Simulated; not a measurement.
# F6FeSn, a composed functional +U: a self-consistent calculation at fixed positions

Program: an electronic-structure code (development build), plane waves with its own PAW datasets. The cell is a slab in vacuum. It was generated, and needn't be a real material.

## Input

Lengths are in Å, energies in eV and positions fractional. Keys for the starting density, mixing and convergence are left out.

```yaml
crystal:
  lattice:
    - [5.640004, 0.0, 0.0]
    - [-2.717604, 4.755821, 0.0]
    - [0.0, 0.0, 20.51573182]
  atoms:
    - { symbol: F, position: [0.262573, 0.383496, 0.4143162] }
    - { symbol: F, position: [0.314773, 0.894732, 0.45799906] }
    - { symbol: F, position: [0.442166, 0.556698, 0.53570734] }
    - { symbol: F, position: [0.778348, 0.537238, 0.4249337] }
    - { symbol: F, position: [0.986184, 0.636221, 0.5856838] }
    - { symbol: F, position: [0.882557, 0.987483, 0.50245094] }
    - { symbol: Fe, position: [0.655505, 0.266207, 0.51661763] }
    - { symbol: Sn, position: [0.020713, 0.955681, 0.41724514] }
kpoints:
  mp_grid: { grid: [4, 4, 1], shift: [0.0, 0.5, 0.0] }
magnetization:
  spin_polarized: true
scf:
  occupations: { method: fermi_dirac }
hamiltonian:
  pseudopotentials: { kind: paw }
  xc: { exchange: r2scan, correlation: pbe }
  hubbard:
    projectors: all-electron-ortho-atomic
    sites: [{ species: Fe, l: d, u_eff: 5.16 }]
efield:
  axis: 3
  dipole_correction: true
basis:
  ecutwfc: 500
```

## Result

- Free energy: -15375.9994 eV per cell, -1921.9999 eV per atom (its zero depends on the PAW datasets)
- Energy extrapolated to zero smearing: -15375.9521 eV per cell
- Valence electrons: 72
- k-points at the start of the run: 8
- Spin: collinear
- Total spin moment of the cell: about 4.0 μB

Electrons near each atom are the smooth valence density's integral over a sphere (radii in Å: F 0.96, Fe 1.40, Sn 1.40). The spheres may overlap, only waves up to 11 Å⁻¹ are summed, and the values aren't ionic charges. The spin moments are the program's own, from other spheres that don't overlap.

| Atom | Electrons | Spin moment, μB |
|---|---|---|
| F 1 | 6.67 | -0.14 |
| F 2 | 6.73 | -0.02 |
| F 3 | 6.50 | 0.46 |
| F 4 | 6.74 | -0.08 |
| F 5 | 6.50 | 0.43 |
| F 6 | 6.74 | -0.02 |
| Fe 7 | 14.32 | 3.67 |
| Sn 8 | 12.37 | -0.08 |

Eigenvalues of the Hubbard occupation matrices (spin up; spin down):

- Fe 7 3d: 0.99 1.00 1.00 1.00 1.00; 0.01 0.01 0.02 0.04 1.00

Long-wave Fourier components of the smooth valence density, as its integral over the cell times exp(-iG·r), in electrons:

| h k l | d, Å | Re | Im |
|---|---|---|---|
| 0 0 1 | 20.516 | -66.3 | -8.41 |
| 0 0 2 | 10.258 | 51.1 | 13.9 |
| 0 0 3 | 6.839 | -31.0 | -14.6 |
| 0 0 4 | 5.129 | 11.6 | 10.5 |
| 1 0 0 | 4.897 | 6.45 | 6.16 |
| 1 -1 0 | 4.805 | 5.22 | -14.8 |
| 1 0 1 | 4.763 | -7.90 | -10.2 |
| 1 0 -1 | 4.763 | -0.67 | -3.16 |
| 0 1 0 | 4.756 | -1.27 | -1.52 |
| 1 -1 1 | 4.679 | -4.78 | 5.58 |
| 1 -1 -1 | 4.679 | -2.85 | 21.0 |
| 0 1 1 | 4.633 | -0.11 | -2.27 |
| 0 1 -1 | 4.633 | 1.43 | 6.76 |
| 1 0 2 | 4.419 | 5.07 | 14.2 |

This state isn't known to be the ground state.
